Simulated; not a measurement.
# Se2Li2, a composed functional: a self-consistent calculation at fixed positions

Program: an electronic-structure code (development build), plane waves with its own PAW datasets. The cell is a known structure type with other elements put in, at an estimated volume. It was generated, and needn't be a real material.

## Input

Lengths are in Å, energies in eV and positions fractional. Keys for the starting density, mixing and convergence are left out.

```yaml
crystal:
  lattice:
    - [1.945827, 3.370266, 0.0]
    - [-1.945827, 3.370266, 0.0]
    - [0.0, 0.0, 6.26674]
  atoms:
    - { symbol: Se, position: [0.33333, 0.33334, 0.25] }
    - { symbol: Se, position: [0.66667, 0.66666, 0.75] }
    - { symbol: Li, position: [0.0, 0.0, 0.0] }
    - { symbol: Li, position: [0.0, 0.0, 0.5] }
kpoints:
  mp_grid: { grid: [5, 5, 3], shift: [0.0, 0.0, 0.5] }
magnetization:
  spin_polarized: false
scf:
  occupations: { method: fermi_dirac }
  lower_state_search: "off"
hamiltonian:
  pseudopotentials: { kind: paw }
  xc: { exchange: { rpw86: 0.38, rpbe: 0.62 }, correlation: pbe }
basis:
  ecutwfc: 420
```

## Result

- Free energy: -11384.9301 eV per cell, -2846.2325 eV per atom (its zero depends on the PAW datasets)
- Energy extrapolated to zero smearing: -11384.8616 eV per cell
- Valence electrons: 38
- k-points at the start of the run: 10
- Spin: not polarised

Electrons near each atom are the smooth valence density's integral over a sphere (radii in Å: Se 1.40, Li 1.40). The spheres may overlap, only waves up to 11 Å⁻¹ are summed, and the values aren't ionic charges.

| Atom | Electrons |
|---|---|
| Se 1 | 14.78 |
| Se 2 | 14.78 |
| Li 3 | 2.65 |
| Li 4 | 2.65 |

Long-wave Fourier components of the smooth valence density, as its integral over the cell times exp(-iG·r), in electrons:

| h k l | d, Å | Re | Im |
|---|---|---|---|
| 0 1 0 | 3.370 | -7.76 | 0.00 |
| 1 1 0 | 3.370 | -7.76 | 0.00 |
| 1 0 0 | 3.370 | -7.76 | 0.00 |
| 0 0 2 | 3.133 | -18.6 | 0.00 |
| 0 1 1 | 2.968 | -18.6 | 0.00 |
| 0 1 -1 | 2.968 | 18.6 | 0.00 |
| 1 1 1 | 2.968 | 18.6 | 0.00 |
| 1 1 -1 | 2.968 | -18.6 | 0.00 |
| 1 0 1 | 2.968 | -18.6 | 0.00 |
| 1 0 -1 | 2.968 | 18.6 | 0.00 |
| 0 1 2 | 2.295 | 12.0 | 0.00 |
| 0 1 -2 | 2.295 | 12.0 | 0.00 |
| 1 1 2 | 2.295 | 12.0 | 0.00 |
| 1 1 -2 | 2.295 | 12.0 | 0.00 |

This state isn't known to be the ground state.
